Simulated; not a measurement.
# GdPd2Al3, PBE +U: a self-consistent calculation at fixed positions

Program: an electronic-structure code (development build), plane waves with its own PAW datasets. The cell is strained, with displaced atoms. It was generated, and needn't be a real material.

## Input

Lengths are in Å, energies in eV and positions fractional. Keys for the starting density, mixing and convergence are left out.

```yaml
crystal:
  lattice:
    - [5.318451, 0.072972, 0.084382]
    - [-2.596029, 4.818693, -0.039254]
    - [0.06563, 0.002638, 4.173666]
  atoms:
    - { symbol: Gd, position: [0.01377, 0.048009, 0.947716] }
    - { symbol: Pd, position: [0.282788, 0.579474, 0.981149] }
    - { symbol: Pd, position: [0.692456, 0.35178, 0.001794] }
    - { symbol: Al, position: [0.608307, 0.0685, 0.568568] }
    - { symbol: Al, position: [0.494681, 0.492358, 0.511812] }
    - { symbol: Al, position: [0.086465, 0.565792, 0.46411] }
kpoints:
  mp_grid: { grid: [4, 4, 4], shift: [0.5, 0.0, 0.5] }
magnetization:
  spin_polarized: true
scf:
  occupations: { method: fermi_dirac, width: 0.0286 }
hamiltonian:
  pseudopotentials: { kind: paw }
  xc: pbe
  hubbard:
    projectors: all-electron-ortho-atomic
    sites:
      - { species: Gd, l: f, u_eff: 5.36 }
      - { species: Pd, l: d, u_eff: 1.4 }
basis:
  ecutwfc: 420
```

## Result

- Free energy: -24891.9132 eV per cell, -4148.6522 eV per atom (its zero depends on the PAW datasets)
- Energy extrapolated to zero smearing: -24891.9099 eV per cell
- Valence electrons: 63
- k-points at the start of the run: 32
- Spin: collinear
- Total spin moment of the cell: about 7.2 μB

Electrons near each atom are the smooth valence density's integral over a sphere (radii in Å: Gd 1.40, Pd 1.40, Al 1.40). The spheres may overlap, only waves up to 11 Å⁻¹ are summed, and the values aren't ionic charges. The spin moments are the program's own, from other spheres that don't overlap.

| Atom | Electrons | Spin moment, μB |
|---|---|---|
| Gd 1 | 15.78 | 6.99 |
| Pd 2 | 17.77 | -0.02 |
| Pd 3 | 17.59 | -0.02 |
| Al 4 | 2.35 | -0.01 |
| Al 5 | 2.43 | -0.01 |
| Al 6 | 2.60 | -0.01 |

Long-wave Fourier components of the smooth valence density, as its integral over the cell times exp(-iG·r), in electrons:

| h k l | d, Å | Re | Im |
|---|---|---|---|
| 0 1 0 | 4.854 | -10.5 | -9.24 |
| 1 0 0 | 4.715 | 4.06 | -1.74 |
| 1 -1 0 | 4.611 | -0.32 | 5.28 |
| 0 0 1 | 4.172 | 37.1 | 6.12 |
| 1 0 1 | 3.169 | 5.53 | 1.51 |
| 0 1 1 | 3.165 | -6.91 | -4.56 |
| 0 1 -1 | 3.163 | -7.85 | -9.51 |
| 1 -1 1 | 3.136 | -1.87 | 6.21 |
| 1 0 -1 | 3.082 | 2.29 | -4.14 |
| 1 -1 -1 | 3.053 | 2.58 | 0.26 |
| 1 1 0 | 2.797 | 26.6 | 2.46 |
| 1 -2 0 | 2.732 | 26.3 | -2.17 |
| 2 -1 0 | 2.658 | 29.5 | -0.06 |
| 0 2 0 | 2.427 | 9.48 | -3.75 |

This state isn't known to be the ground state.
